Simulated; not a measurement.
# PbS, PBE: a self-consistent calculation at fixed positions

Program: an electronic-structure code (development build), plane waves with its own PAW datasets. The cell is a slab in vacuum. It was generated, and needn't be a real material.

## Input

Lengths are in Å, energies in eV and positions fractional. Keys for the starting density, mixing and convergence are left out.

```yaml
crystal:
  lattice:
    - [4.350937, 0.0, 0.0]
    - [0.023912, 4.236111, 0.0]
    - [0.0, 0.0, 14.226244]
  atoms:
    - { symbol: Pb, position: [0.23213, 0.693035, 0.104876] }
    - { symbol: S, position: [0.714664, 0.237071, 0.107136] }
kpoints:
  mp_grid: { grid: [4, 4, 1], shift: [0.5, 0.5, 0.0] }
magnetization:
  spin_polarized: false
scf:
  occupations: { method: fermi_dirac }
  lower_state_search: "off"
hamiltonian:
  pseudopotentials: { kind: paw }
  xc: pbe
basis:
  ecutwfc: 420
```

## Result

- Free energy: -12808.5956 eV per cell, -6404.2978 eV per atom (its zero depends on the PAW datasets)
- Energy extrapolated to zero smearing: -12808.5953 eV per cell
- Valence electrons: 20
- k-points at the start of the run: 8
- Spin: not polarised

Electrons near each atom are the smooth valence density's integral over a sphere (radii in Å: Pb 1.40, S 1.32). The spheres may overlap, only waves up to 11 Å⁻¹ are summed, and the values aren't ionic charges.

| Atom | Electrons |
|---|---|
| Pb 1 | 11.76 |
| S 2 | 5.14 |

Long-wave Fourier components of the smooth valence density, as its integral over the cell times exp(-iG·r), in electrons:

| h k l | d, Å | Re | Im |
|---|---|---|---|
| 0 0 1 | 14.226 | 15.2 | -11.9 |
| 0 0 2 | 7.113 | 4.22 | -17.0 |
| 0 0 3 | 4.742 | -6.06 | -13.6 |
| 1 0 0 | 4.351 | 0.15 | -5.58 |
| 0 1 0 | 4.236 | -3.05 | 4.90 |
| 1 0 1 | 4.161 | -3.20 | -4.50 |
| 1 0 -1 | 4.161 | 3.48 | -4.31 |
| 0 1 1 | 4.060 | 0.58 | 5.71 |
| 0 1 -1 | 4.060 | -5.30 | 2.06 |
| 1 0 2 | 3.712 | -5.11 | -1.64 |
| 1 0 -2 | 3.712 | 5.26 | -1.24 |
| 0 1 2 | 3.640 | 3.88 | 4.00 |
| 0 1 -2 | 3.640 | -5.30 | -1.42 |
| 0 0 4 | 3.557 | -10.7 | -5.73 |

This state isn't known to be the ground state.
